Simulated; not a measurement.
# In7I2IrYb, PBE: a self-consistent calculation at fixed positions

Program: an electronic-structure code (development build), plane waves with its own PAW datasets. The cell is a stack of two films. It was generated, and needn't be a real material.

## Input

Lengths are in Å, energies in eV and positions fractional. Keys for the starting density, mixing and convergence are left out.

```yaml
crystal:
  lattice:
    - [7.178046, 0.020711, -0.06839]
    - [0.01389, 4.864986, -0.081251]
    - [-0.09371, -0.16601, 10.020826]
  atoms:
    - { symbol: In, position: [0.596113, 0.312156, 0.303452] }
    - { symbol: In, position: [0.217422, 0.816718, 0.38788] }
    - { symbol: I, position: [0.051612, 0.312079, 0.194487] }
    - { symbol: I, position: [0.551208, 0.812072, 0.051094] }
    - { symbol: In, position: [0.208387, 0.152735, 0.627337] }
    - { symbol: Ir, position: [0.726089, 0.669115, 0.868297] }
    - { symbol: In, position: [0.519398, 0.212522, 0.876086] }
    - { symbol: In, position: [0.529495, 0.668976, 0.632026] }
    - { symbol: In, position: [0.908983, 0.188374, 0.87377] }
    - { symbol: In, position: [0.912626, 0.675311, 0.632596] }
    - { symbol: Yb, position: [0.223011, 0.665604, 0.874953] }
kpoints:
  mp_grid: { grid: [3, 4, 2], shift: [0.0, 0.0, 0.5] }
magnetization:
  spin_polarized: false
scf:
  occupations: { method: fermi_dirac }
  lower_state_search: "off"
hamiltonian:
  pseudopotentials: { kind: paw }
  xc: pbe
basis:
  ecutwfc: 420
```

## Result

- Free energy: -79940.4601 eV per cell, -7267.3146 eV per atom (its zero depends on the PAW datasets)
- Energy extrapolated to zero smearing: -79940.3439 eV per cell
- Valence electrons: 166
- k-points at the start of the run: 12
- Spin: not polarised

Electrons near each atom are the smooth valence density's integral over a sphere (radii in Å: In 1.40, I 1.40, Ir 1.40, Yb 1.40). The spheres may overlap, only waves up to 11 Å⁻¹ are summed, and the values aren't ionic charges.

| Atom | Electrons |
|---|---|
| In 1 | 11.23 |
| In 2 | 11.31 |
| I 3 | 15.05 |
| I 4 | 15.40 |
| In 5 | 11.41 |
| Ir 6 | 16.26 |
| In 7 | 11.63 |
| In 8 | 11.46 |
| In 9 | 11.53 |
| In 10 | 11.48 |
| Yb 11 | 22.03 |

Long-wave Fourier components of the smooth valence density, as its integral over the cell times exp(-iG·r), in electrons:

| h k l | d, Å | Re | Im |
|---|---|---|---|
| 0 0 1 | 10.015 | 26.8 | 32.7 |
| 1 0 0 | 7.177 | -5.90 | -6.64 |
| 1 0 -1 | 5.886 | -5.07 | 12.1 |
| 1 0 1 | 5.783 | -11.4 | 10.5 |
| 0 0 2 | 5.008 | -9.44 | 23.5 |
| 0 1 0 | 4.863 | -14.2 | 19.6 |
| 0 1 -1 | 4.433 | 21.0 | 10.1 |
| 0 1 1 | 4.319 | -28.0 | -2.33 |
| 1 0 -2 | 4.143 | -15.6 | 4.03 |
| 1 0 2 | 4.071 | -9.28 | -5.60 |
| 1 1 0 | 4.036 | 0.63 | -18.5 |
| 1 -1 0 | 4.016 | -6.49 | 7.66 |
| 1 1 -1 | 3.794 | 1.75 | 4.73 |
| 1 -1 1 | 3.749 | -7.68 | 38.5 |

This state isn't known to be the ground state.
